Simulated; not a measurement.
# Lu2As2O8, r2SCAN: a self-consistent calculation at fixed positions

Program: an electronic-structure code (development build), plane waves with its own PAW datasets. The cell is disordered. It was generated, and needn't be a real material.

## Input

Lengths are in Å, energies in eV and positions fractional. Keys for the starting density, mixing and convergence are left out.

```yaml
crystal:
  lattice:
    - [5.317777, -0.139171, -0.698087]
    - [0.551532, 5.350253, 0.045603]
    - [-0.175451, -0.097755, 5.709652]
  atoms:
    - { symbol: Lu, position: [0.034092, 0.818796, 0.329949] }
    - { symbol: Lu, position: [0.924535, 0.330406, 0.681325] }
    - { symbol: As, position: [0.626938, 0.147325, 0.038039] }
    - { symbol: As, position: [0.60451, 0.686052, 0.938461] }
    - { symbol: O, position: [0.45267, 0.561195, 0.247973] }
    - { symbol: O, position: [0.31549, 0.963048, 0.758334] }
    - { symbol: O, position: [0.254726, 0.357118, 0.385771] }
    - { symbol: O, position: [0.483151, 0.13172, 0.559762] }
    - { symbol: O, position: [0.264193, 0.333845, 0.069037] }
    - { symbol: O, position: [0.509353, 0.915319, 0.310412] }
    - { symbol: O, position: [0.90268, 0.845132, 0.769855] }
    - { symbol: O, position: [0.95142, 0.36592, 0.158924] }
kpoints:
  mp_grid: { grid: [4, 4, 3], shift: [0.0, 0.5, 0.0] }
magnetization:
  spin_polarized: false
scf:
  occupations: { method: methfessel_paxton, width: 0.0168 }
  lower_state_search: "off"
hamiltonian:
  pseudopotentials: { kind: paw }
  xc: r2scan
basis:
  ecutwfc: 500
```

## Result

- Free energy: -43743.4830 eV per cell, -3645.2902 eV per atom (its zero depends on the PAW datasets)
- Energy extrapolated to zero smearing: -43743.4830 eV per cell
- Valence electrons: 128
- k-points at the start of the run: 24
- Spin: not polarised

Electrons near each atom are the smooth valence density's integral over a sphere (radii in Å: Lu 1.40, As 1.40, O 0.95). The spheres may overlap, only waves up to 11 Å⁻¹ are summed, and the values aren't ionic charges.

| Atom | Electrons |
|---|---|
| Lu 1 | 22.50 |
| Lu 2 | 22.55 |
| As 3 | 13.94 |
| As 4 | 13.91 |
| O 5 | 5.43 |
| O 6 | 5.44 |
| O 7 | 5.43 |
| O 8 | 5.35 |
| O 9 | 5.48 |
| O 10 | 5.45 |
| O 11 | 5.50 |
| O 12 | 5.52 |

Long-wave Fourier components of the smooth valence density, as its integral over the cell times exp(-iG·r), in electrons:

| h k l | d, Å | Re | Im |
|---|---|---|---|
| 0 0 1 | 5.640 | 2.98 | -5.46 |
| 0 1 0 | 5.364 | 3.30 | -4.08 |
| 1 0 0 | 5.282 | 11.7 | 9.35 |
| 1 0 -1 | 4.204 | -7.94 | 10.1 |
| 1 1 0 | 3.910 | -4.16 | -1.44 |
| 0 1 1 | 3.887 | 14.0 | -4.01 |
| 0 1 -1 | 3.886 | -20.8 | 3.02 |
| 1 -1 0 | 3.632 | -10.2 | -0.14 |
| 1 0 1 | 3.580 | -37.5 | 16.3 |
| 1 1 -1 | 3.407 | -34.4 | 6.18 |
| 1 -1 -1 | 3.219 | 15.8 | 21.6 |
| 1 1 1 | 3.049 | 26.8 | -10.7 |
| 1 -1 1 | 2.911 | -3.88 | -0.58 |
| 0 0 2 | 2.820 | -15.3 | 2.24 |

This state isn't known to be the ground state.
